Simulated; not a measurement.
# Pb2Ti2O6, r2SCAN: a self-consistent calculation at fixed positions

Program: an electronic-structure code (development build), plane waves with its own PAW datasets. The cell matches entry 2107529 of the Crystallography Open Database, at 1.000 times its volume per atom.

## Input

Lengths are in Å, energies in eV and positions fractional. Keys for the starting density, mixing and convergence are left out.

```yaml
crystal:
  lattice:
    - [3.96407194, 0.0, 0.0]
    - [0.0, 7.92814389, 0.0]
    - [0.0, 0.0, 3.96407194]
  atoms:
    - { symbol: Pb, position: [0.0, 0.0, 0.0] }
    - { symbol: Pb, position: [0.0, 0.5, 0.0] }
    - { symbol: Ti, position: [0.5, 0.25, 0.5] }
    - { symbol: Ti, position: [0.5, 0.75, 0.5] }
    - { symbol: O, position: [0.0, 0.25, 0.5] }
    - { symbol: O, position: [0.0, 0.75, 0.5] }
    - { symbol: O, position: [0.5, 0.0, 0.5] }
    - { symbol: O, position: [0.5, 0.5, 0.5] }
    - { symbol: O, position: [0.5, 0.25, 0.0] }
    - { symbol: O, position: [0.5, 0.75, 0.0] }
kpoints:
  mp_grid: { grid: [5, 3, 5], shift: [0.0, 0.0, 0.0] }
magnetization:
  spin_polarized: false
scf:
  occupations: { method: fermi_dirac }
hamiltonian:
  pseudopotentials: { kind: paw }
  xc: r2scan
basis:
  ecutwfc: 500
```

## Result

- Free energy: -32271.4867 eV per cell, -3227.1487 eV per atom (its zero depends on the PAW datasets)
- Energy extrapolated to zero smearing: -32271.4867 eV per cell
- Valence electrons: 88
- k-points at the start of the run: 12
- Spin: not polarised

Electrons near each atom are the smooth valence density's integral over a sphere (radii in Å: Pb 1.40, Ti 1.40, O 0.95). The spheres may overlap, only waves up to 11 Å⁻¹ are summed, and the values aren't ionic charges.

| Atom | Electrons |
|---|---|
| Pb 1 | 11.76 |
| Pb 2 | 11.76 |
| Ti 3 | 11.74 |
| Ti 4 | 11.74 |
| O 5 | 5.72 |
| O 6 | 5.72 |
| O 7 | 5.72 |
| O 8 | 5.72 |
| O 9 | 5.72 |
| O 10 | 5.72 |

Long-wave Fourier components of the smooth valence density, as its integral over the cell times exp(-iG·r), in electrons:

| h k l | d, Å | Re | Im |
|---|---|---|---|
| 0 2 0 | 3.964 | -8.70 | 0.00 |
| 0 0 1 | 3.964 | -8.70 | 0.00 |
| 1 0 0 | 3.964 | -8.70 | 0.00 |
| 0 2 1 | 2.803 | 18.7 | 0.00 |
| 0 2 -1 | 2.803 | 18.7 | 0.00 |
| 1 2 0 | 2.803 | 18.7 | 0.00 |
| 1 -2 0 | 2.803 | 18.7 | 0.00 |
| 1 0 1 | 2.803 | 18.7 | 0.00 |
| 1 0 -1 | 2.803 | 18.7 | 0.00 |
| 1 2 1 | 2.289 | 21.2 | 0.00 |
| 1 2 -1 | 2.289 | 21.2 | 0.00 |
| 1 -2 1 | 2.289 | 21.2 | 0.00 |
| 1 -2 -1 | 2.289 | 21.2 | 0.00 |
| 0 4 0 | 1.982 | 35.9 | 0.00 |

This state isn't known to be the ground state.
